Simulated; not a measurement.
# F6NaYCs2, a composed functional: a self-consistent calculation at fixed positions

Program: an electronic-structure code (development build), plane waves with its own PAW datasets. The cell is a known structure type with other elements put in, at an estimated volume, with no exact symmetry. It was generated, and needn't be a real material.

## Input

Lengths are in Å, energies in eV and positions fractional. Keys for the starting density, mixing and convergence are left out.

```yaml
crystal:
  lattice:
    - [-0.06144341, 4.67060917, 4.61730905]
    - [4.58931878, -0.07383615, 4.62970179]
    - [4.53306141, 4.62674455, -0.01757777]
  atoms:
    - { symbol: F, position: [0.744324, 0.23219, 0.252234] }
    - { symbol: F, position: [0.216018, 0.760015, 0.269516] }
    - { symbol: F, position: [0.228344, 0.752065, 0.759324] }
    - { symbol: F, position: [0.810494, 0.251832, 0.705297] }
    - { symbol: F, position: [0.223227, 0.226584, 0.793212] }
    - { symbol: F, position: [0.720505, 0.729851, 0.290337] }
    - { symbol: Na, position: [0.476325, 0.501426, 0.495129] }
    - { symbol: "Y", position: [0.992971, 0.040548, 0.980722] }
    - { symbol: Cs, position: [0.244297, 0.250007, 0.265179] }
    - { symbol: Cs, position: [0.721712, 0.742926, 0.760116] }
kpoints:
  mp_grid: { grid: [4, 4, 4], shift: [0.0, 0.0, 0.0] }
magnetization:
  spin_polarized: false
scf:
  occupations: { method: tetrahedron }
  lower_state_search: "off"
hamiltonian:
  pseudopotentials: { kind: paw }
  xc: { exchange: slater, correlation: pbe }
basis:
  ecutwfc: 420
```

## Result

- Free energy: -20760.9260 eV per cell, -2076.0926 eV per atom (its zero depends on the PAW datasets)
- Valence electrons: 80
- k-points at the start of the run: 36
- Spin: not polarised

Electrons near each atom are the smooth valence density's integral over a sphere (radii in Å: F 0.96, Na 1.40, Y 1.40, Cs 1.40). The spheres may overlap, only waves up to 11 Å⁻¹ are summed, and the values aren't ionic charges.

| Atom | Electrons |
|---|---|
| F 1 | 6.65 |
| F 2 | 6.62 |
| F 3 | 6.62 |
| F 4 | 6.65 |
| F 5 | 6.71 |
| F 6 | 6.60 |
| Na 7 | 8.37 |
| Y 8 | 9.14 |
| Cs 9 | 6.65 |
| Cs 10 | 6.64 |

Long-wave Fourier components of the smooth valence density, as its integral over the cell times exp(-iG·r), in electrons:

| h k l | d, Å | Re | Im |
|---|---|---|---|
| 0 1 0 | 5.408 | 1.00 | -1.71 |
| 1 0 0 | 5.389 | 3.89 | -1.16 |
| 0 0 1 | 5.321 | -2.33 | 0.35 |
| 1 1 1 | 5.295 | 2.86 | -1.85 |
| 1 0 1 | 4.684 | 17.0 | 1.90 |
| 1 1 0 | 4.632 | 17.0 | -5.69 |
| 0 1 1 | 4.591 | 16.7 | -1.48 |
| 1 -1 0 | 3.321 | 8.63 | 3.97 |
| 0 1 -1 | 3.304 | 8.91 | -3.91 |
| 2 1 1 | 3.283 | 8.59 | 3.81 |
| 1 0 -1 | 3.263 | 7.56 | -6.32 |
| 1 2 1 | 3.259 | 7.90 | -5.14 |
| 1 1 2 | 3.238 | 7.65 | -2.21 |
| 1 -1 1 | 2.841 | -2.27 | 0.70 |

This state isn't known to be the ground state.
